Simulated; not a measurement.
# Nd4Cu4Si4, PBE: a self-consistent calculation at fixed positions

Program: an electronic-structure code (development build), plane waves with its own PAW datasets. The cell is strained, with displaced atoms. It was generated, and needn't be a real material.

## Input

Lengths are in Å, energies in eV and positions fractional. Keys for the starting density, mixing and convergence are left out.

```yaml
crystal:
  lattice:
    - [6.370603, 3.558557, -0.024649]
    - [-2.15729, 3.617023, -0.006229]
    - [-0.017112, -0.023242, 7.858052]
  atoms:
    - { symbol: Nd, position: [0.997144, 0.980672, 0.988693] }
    - { symbol: Nd, position: [0.502366, 0.463717, 0.994586] }
    - { symbol: Nd, position: [0.993282, 0.984313, 0.500196] }
    - { symbol: Nd, position: [0.496217, 0.498219, 0.503093] }
    - { symbol: Cu, position: [0.179587, 0.499217, 0.241815] }
    - { symbol: Cu, position: [0.670562, 0.974215, 0.247861] }
    - { symbol: Cu, position: [0.348265, 0.999484, 0.745644] }
    - { symbol: Cu, position: [0.821344, 0.493701, 0.746323] }
    - { symbol: Si, position: [0.180293, 0.51757, 0.77023] }
    - { symbol: Si, position: [0.656634, 0.038724, 0.746964] }
    - { symbol: Si, position: [0.337817, 0.031823, 0.261535] }
    - { symbol: Si, position: [0.839265, 0.513441, 0.247421] }
kpoints:
  mp_grid: { grid: [3, 4, 3], shift: [0.5, 0.0, 0.0] }
magnetization:
  spin_polarized: false
scf:
  occupations: { method: fermi_dirac }
  lower_state_search: "off"
hamiltonian:
  pseudopotentials: { kind: paw }
  xc: pbe
basis:
  ecutwfc: 420
```

## Result

- Free energy: -58367.9853 eV per cell, -4863.9988 eV per atom (its zero depends on the PAW datasets)
- Energy extrapolated to zero smearing: -58366.7497 eV per cell
- Valence electrons: 148
- k-points at the start of the run: 19
- Spin: not polarised

Electrons near each atom are the smooth valence density's integral over a sphere (radii in Å: Nd 1.40, Cu 1.40, Si 1.40). The spheres may overlap, only waves up to 11 Å⁻¹ are summed, and the values aren't ionic charges.

| Atom | Electrons |
|---|---|
| Nd 1 | 11.55 |
| Nd 2 | 11.57 |
| Nd 3 | 11.51 |
| Nd 4 | 11.55 |
| Cu 5 | 18.67 |
| Cu 6 | 18.68 |
| Cu 7 | 18.80 |
| Cu 8 | 18.69 |
| Si 9 | 3.41 |
| Si 10 | 3.59 |
| Si 11 | 3.43 |
| Si 12 | 3.40 |

Long-wave Fourier components of the smooth valence density, as its integral over the cell times exp(-iG·r), in electrons:

| h k l | d, Å | Re | Im |
|---|---|---|---|
| 0 0 1 | 7.858 | 0.41 | 1.53 |
| 1 0 0 | 7.294 | -3.98 | 1.45 |
| 1 0 -1 | 5.364 | 2.45 | 1.27 |
| 1 0 1 | 5.328 | -1.07 | -2.43 |
| 0 1 0 | 4.210 | -0.19 | 1.25 |
| 0 0 2 | 3.929 | -37.5 | -1.56 |
| 0 1 -1 | 3.716 | -4.04 | -1.85 |
| 0 1 1 | 3.706 | 2.15 | -1.12 |
| 1 -1 0 | 3.692 | 0.20 | -1.37 |
| 2 0 0 | 3.647 | -4.56 | 3.07 |
| 1 1 0 | 3.602 | -3.36 | 4.25 |
| 1 0 -2 | 3.469 | 3.69 | -1.18 |
| 1 0 2 | 3.449 | 2.74 | 0.05 |
| 1 -1 -1 | 3.342 | -49.5 | 3.90 |

This state isn't known to be the ground state.
